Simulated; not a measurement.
# NiO, PBE: a self-consistent calculation at fixed positions

Program: an electronic-structure code (development build), plane waves with its own PAW datasets. The cell is a known structure type with other elements put in, at an estimated volume. It was generated, and needn't be a real material.

## Input

Lengths are in Å, energies in eV and positions fractional. Keys for the starting density, mixing and convergence are left out.

```yaml
crystal:
  lattice:
    - [0.0, 2.10133163, 2.10133163]
    - [2.10133163, 0.0, 2.10133163]
    - [2.10133163, 2.10133163, 0.0]
  atoms:
    - { symbol: Ni, position: [0.0, 0.0, 0.0], spin: 2.0 }
    - { symbol: O, position: [0.5, 0.5, 0.5] }
kpoints:
  mp_grid: { grid: [7, 7, 7], shift: [0.0, 0.0, 0.0] }
magnetization:
  spin_polarized: true
scf:
  occupations: { method: fermi_dirac }
hamiltonian:
  pseudopotentials: { kind: paw }
  xc: pbe
basis:
  ecutwfc: 420
```

## Result

- Free energy: -6405.6970 eV per cell, -3202.8485 eV per atom (its zero depends on the PAW datasets)
- Energy extrapolated to zero smearing: -6405.6796 eV per cell
- Valence electrons: 24
- k-points at the start of the run: 20
- Spin: collinear
- Total spin moment of the cell: about 1.8 μB

Electrons near each atom are the smooth valence density's integral over a sphere (radii in Å: Ni 1.38, O 0.95). The spheres may overlap, only waves up to 11 Å⁻¹ are summed, and the values aren't ionic charges. The spin moments are the program's own, from other spheres that don't overlap.

| Atom | Electrons | Spin moment, μB |
|---|---|---|
| Ni 1 | 17.61 | 1.41 |
| O 2 | 5.66 | 0.28 |

Long-wave Fourier components of the smooth valence density, as its integral over the cell times exp(-iG·r), in electrons:

| h k l | d, Å | Re | Im |
|---|---|---|---|
| 0 0 1 | 2.426 | 8.29 | 0.00 |
| 0 1 0 | 2.426 | 8.29 | 0.00 |
| 1 0 0 | 2.426 | 8.29 | 0.00 |
| 1 1 1 | 2.426 | 8.29 | 0.00 |
| 0 1 1 | 2.101 | 14.1 | 0.00 |
| 1 0 1 | 2.101 | 14.1 | 0.00 |
| 1 1 0 | 2.101 | 14.1 | 0.00 |
| 0 1 -1 | 1.486 | 9.54 | 0.00 |
| 1 0 -1 | 1.486 | 9.54 | 0.00 |
| 1 1 2 | 1.486 | 9.54 | 0.00 |
| 1 -1 0 | 1.486 | 9.54 | 0.00 |
| 1 2 1 | 1.486 | 9.54 | 0.00 |
| 2 1 1 | 1.486 | 9.54 | 0.00 |
| 0 1 2 | 1.267 | 5.05 | 0.00 |

This state isn't known to be the ground state.
